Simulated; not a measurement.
# Cr2O6Bi2, PBEsol: a self-consistent calculation at fixed positions

Program: an electronic-structure code (development build), plane waves with its own PAW datasets. The cell is a known structure type with other elements put in, at an estimated volume. It was generated, and needn't be a real material.

## Input

Lengths are in Å, energies in eV and positions fractional. Keys for the starting density, mixing and convergence are left out.

```yaml
crystal:
  lattice:
    - [0.0, 4.05430991, 4.05430991]
    - [4.05430991, 0.0, 4.05430991]
    - [4.05430991, 4.05430991, 0.0]
  atoms:
    - { symbol: Cr, position: [0.0, 0.0, 0.0], spin: 3.0 }
    - { symbol: Cr, position: [0.5, 0.5, 0.5], spin: -3.0 }
    - { symbol: O, position: [0.75, 0.25, 0.25] }
    - { symbol: O, position: [0.25, 0.75, 0.75] }
    - { symbol: O, position: [0.25, 0.75, 0.25] }
    - { symbol: O, position: [0.75, 0.25, 0.75] }
    - { symbol: O, position: [0.25, 0.25, 0.75] }
    - { symbol: O, position: [0.75, 0.75, 0.25] }
    - { symbol: Bi, position: [0.25, 0.25, 0.25] }
    - { symbol: Bi, position: [0.75, 0.75, 0.75] }
kpoints:
  mp_grid: { grid: [4, 4, 4], shift: [0.0, 0.0, 0.0] }
magnetization:
  spin_polarized: true
scf:
  occupations: { method: fermi_dirac, width: 0.0835 }
hamiltonian:
  pseudopotentials: { kind: paw }
  xc: pbesol
basis:
  ecutwfc: 420
```

## Result

- Free energy: -34545.3896 eV per cell, -3454.5390 eV per atom (its zero depends on the PAW datasets)
- Energy extrapolated to zero smearing: -34545.3669 eV per cell
- Valence electrons: 94
- k-points at the start of the run: 8
- Spin: collinear
- Total spin moment of the cell: about 0.0 μB

Electrons near each atom are the smooth valence density's integral over a sphere (radii in Å: Cr 1.40, O 0.95, Bi 1.40). The spheres may overlap, only waves up to 11 Å⁻¹ are summed, and the values aren't ionic charges. The spin moments are the program's own, from other spheres that don't overlap.

| Atom | Electrons | Spin moment, μB |
|---|---|---|
| Cr 1 | 13.77 | 2.28 |
| Cr 2 | 13.77 | -2.28 |
| O 3 | 5.56 | 0.00 |
| O 4 | 5.56 | 0.00 |
| O 5 | 5.56 | 0.00 |
| O 6 | 5.56 | 0.00 |
| O 7 | 5.56 | 0.00 |
| O 8 | 5.56 | 0.00 |
| Bi 9 | 12.32 | 0.00 |
| Bi 10 | 12.32 | 0.00 |

Long-wave Fourier components of the smooth valence density, as the integral over the cell of the density times exp(-iG·r), in electrons:

| h k l | d, Å | Re | Im |
|---|---|---|---|
| 0 1 1 | 4.054 | 12.0 | 0.00 |
| 1 0 1 | 4.054 | 12.0 | 0.00 |
| 1 1 0 | 4.054 | 12.0 | 0.00 |
| 0 1 -1 | 2.867 | 24.1 | 0.00 |
| 1 0 -1 | 2.867 | 24.1 | 0.00 |
| 1 1 2 | 2.867 | 24.1 | 0.00 |
| 1 -1 0 | 2.867 | 24.1 | 0.00 |
| 1 2 1 | 2.867 | 24.1 | 0.00 |
| 2 1 1 | 2.867 | 24.1 | 0.00 |
| 0 0 2 | 2.341 | -17.8 | 0.00 |
| 0 2 0 | 2.341 | -17.8 | 0.00 |
| 2 0 0 | 2.341 | -17.8 | 0.00 |
| 2 2 2 | 2.341 | -17.8 | 0.00 |
| 0 2 2 | 2.027 | 40.6 | 0.00 |

This state isn't known to be the ground state.
